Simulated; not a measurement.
# Rb2Sn2F8, PBE: a self-consistent calculation at fixed positions

Program: an electronic-structure code (development build), plane waves with its own PAW datasets. The cell is a known structure type with other elements put in, then strained and with its atoms displaced. It was generated, and needn't be a real material.

## Input

Lengths are in Å, energies in eV and positions fractional. Keys for the starting density, mixing and convergence are left out.

```yaml
crystal:
  lattice:
    - [5.331391, -0.083719, -0.082841]
    - [-0.083719, 5.432222, -0.137013]
    - [-0.101444, -0.167782, 6.623274]
  atoms:
    - { symbol: Rb, position: [0.008821, 0.513239, 0.500853] }
    - { symbol: Rb, position: [0.488718, 0.972204, 0.505473] }
    - { symbol: Sn, position: [0.951293, 0.975508, 0.002002] }
    - { symbol: Sn, position: [0.487183, 0.498735, 0.983338] }
    - { symbol: F, position: [0.279479, 0.212113, 0.015013] }
    - { symbol: F, position: [0.767579, 0.283051, 0.989868] }
    - { symbol: F, position: [0.722673, 0.790523, 0.99645] }
    - { symbol: F, position: [0.241364, 0.700228, 0.9928] }
    - { symbol: F, position: [0.004546, 0.968306, 0.274911] }
    - { symbol: F, position: [0.494817, 0.501546, 0.739152] }
    - { symbol: F, position: [0.021179, 0.014708, 0.722788] }
    - { symbol: F, position: [0.495118, 0.481539, 0.273465] }
kpoints:
  mp_grid: { grid: [4, 4, 3], shift: [0.0, 0.5, 0.5] }
magnetization:
  spin_polarized: false
scf:
  occupations: { method: fermi_dirac }
  lower_state_search: "off"
hamiltonian:
  pseudopotentials: { kind: paw }
  xc: pbe
basis:
  ecutwfc: 420
```

## Result

- Free energy: -25044.1145 eV per cell, -2087.0095 eV per atom (its zero depends on the PAW datasets)
- Energy extrapolated to zero smearing: -25044.0926 eV per cell
- Valence electrons: 102
- k-points at the start of the run: 24
- Spin: not polarised

Electrons near each atom are the smooth valence density's integral over a sphere (radii in Å: Rb 1.40, Sn 1.40, F 0.96). The spheres may overlap, only waves up to 11 Å⁻¹ are summed, and the values aren't ionic charges.

| Atom | Electrons |
|---|---|
| Rb 1 | 7.46 |
| Rb 2 | 7.46 |
| Sn 3 | 14.66 |
| Sn 4 | 14.86 |
| F 5 | 6.83 |
| F 6 | 6.85 |
| F 7 | 7.18 |
| F 8 | 6.92 |
| F 9 | 6.82 |
| F 10 | 7.01 |
| F 11 | 6.77 |
| F 12 | 6.76 |

Long-wave Fourier components of the smooth valence density, as its integral over the cell times exp(-iG·r), in electrons:

| h k l | d, Å | Re | Im |
|---|---|---|---|
| 0 0 1 | 6.614 | 32.4 | 1.63 |
| 0 1 0 | 5.425 | -0.37 | 3.07 |
| 1 0 0 | 5.327 | -1.63 | 0.06 |
| 0 1 -1 | 4.304 | -1.22 | 0.93 |
| 1 0 -1 | 4.215 | -2.17 | 4.30 |
| 0 1 1 | 4.093 | -0.40 | -1.44 |
| 1 0 1 | 4.086 | -2.24 | 1.86 |
| 1 -1 0 | 3.864 | 31.7 | 1.58 |
| 1 1 0 | 3.741 | 30.8 | 5.58 |
| 1 -1 1 | 3.356 | 20.7 | 2.58 |
| 1 1 -1 | 3.340 | 19.1 | 3.84 |
| 1 -1 -1 | 3.317 | 24.8 | 3.00 |
| 0 0 2 | 3.307 | 27.0 | 2.38 |
| 1 1 1 | 3.179 | 23.9 | 6.91 |

This state isn't known to be the ground state.
